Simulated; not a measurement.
# As4Dy2, a composed functional: a self-consistent calculation at fixed positions

Program: an electronic-structure code (development build), plane waves with its own PAW datasets. The cell is a known structure type with other elements put in, at an estimated volume. It was generated, and needn't be a real material.

## Input

Lengths are in Å, energies in eV and positions fractional. Keys for the starting density, mixing and convergence are left out.

```yaml
crystal:
  lattice:
    - [0.0, 3.46895, 0.0]
    - [4.653737, -1.734475, 0.0]
    - [-0.644581, 1.734475, -7.124696]
  atoms:
    - { symbol: As, position: [0.138, 0.2519, 0.9759] }
    - { symbol: As, position: [0.862, 0.7481, 0.0241] }
    - { symbol: As, position: [0.5988, 0.8008, 0.6032] }
    - { symbol: As, position: [0.4012, 0.1992, 0.3968] }
    - { symbol: Dy, position: [0.8418, 0.3901, 0.7065] }
    - { symbol: Dy, position: [0.1582, 0.6099, 0.2935] }
kpoints:
  mp_grid: { grid: [6, 4, 3], shift: [0.5, 0.5, 0.5] }
magnetization:
  spin_polarized: false
scf:
  occupations: { method: fermi_dirac }
  lower_state_search: standard
hamiltonian:
  pseudopotentials: { kind: paw }
  xc: { exchange: r2scan, correlation: pbe }
basis:
  ecutwfc: 500
```

## Result

- Free energy: -40681.7561 eV per cell, -6780.2927 eV per atom (its zero depends on the PAW datasets)
- Energy extrapolated to zero smearing: -40681.5441 eV per cell
- Valence electrons: 100
- k-points at the start of the run: 36
- Spin: not polarised

Electrons near each atom are the smooth valence density's integral over a sphere (radii in Å: As 1.40, Dy 1.40). The spheres may overlap, only waves up to 11 Å⁻¹ are summed, and the values aren't ionic charges.

| Atom | Electrons |
|---|---|
| As 1 | 14.29 |
| As 2 | 14.29 |
| As 3 | 14.24 |
| As 4 | 14.24 |
| Dy 5 | 18.15 |
| Dy 6 | 18.15 |

Long-wave Fourier components of the smooth valence density, as its integral over the cell times exp(-iG·r), in electrons:

| h k l | d, Å | Re | Im |
|---|---|---|---|
| 0 0 1 | 7.125 | -4.52 | 0.00 |
| 0 1 0 | 4.635 | -17.1 | 0.00 |
| 0 1 -1 | 4.056 | -8.40 | 0.00 |
| 0 1 1 | 3.734 | 8.04 | 0.00 |
| 0 0 2 | 3.562 | 3.18 | 0.00 |
| 1 0 0 | 3.189 | 10.8 | 0.00 |
| 1 -1 1 | 3.189 | 10.8 | 0.00 |
| 1 0 1 | 3.146 | -2.96 | 0.00 |
| 1 -1 0 | 3.146 | -2.97 | 0.00 |
| 0 1 -2 | 2.956 | 1.81 | 0.00 |
| 1 0 -1 | 2.722 | 44.1 | 0.00 |
| 1 -1 2 | 2.722 | 44.0 | 0.00 |
| 0 1 2 | 2.709 | 31.6 | 0.00 |
| 1 0 2 | 2.643 | 21.2 | 0.00 |

This state isn't known to be the ground state.
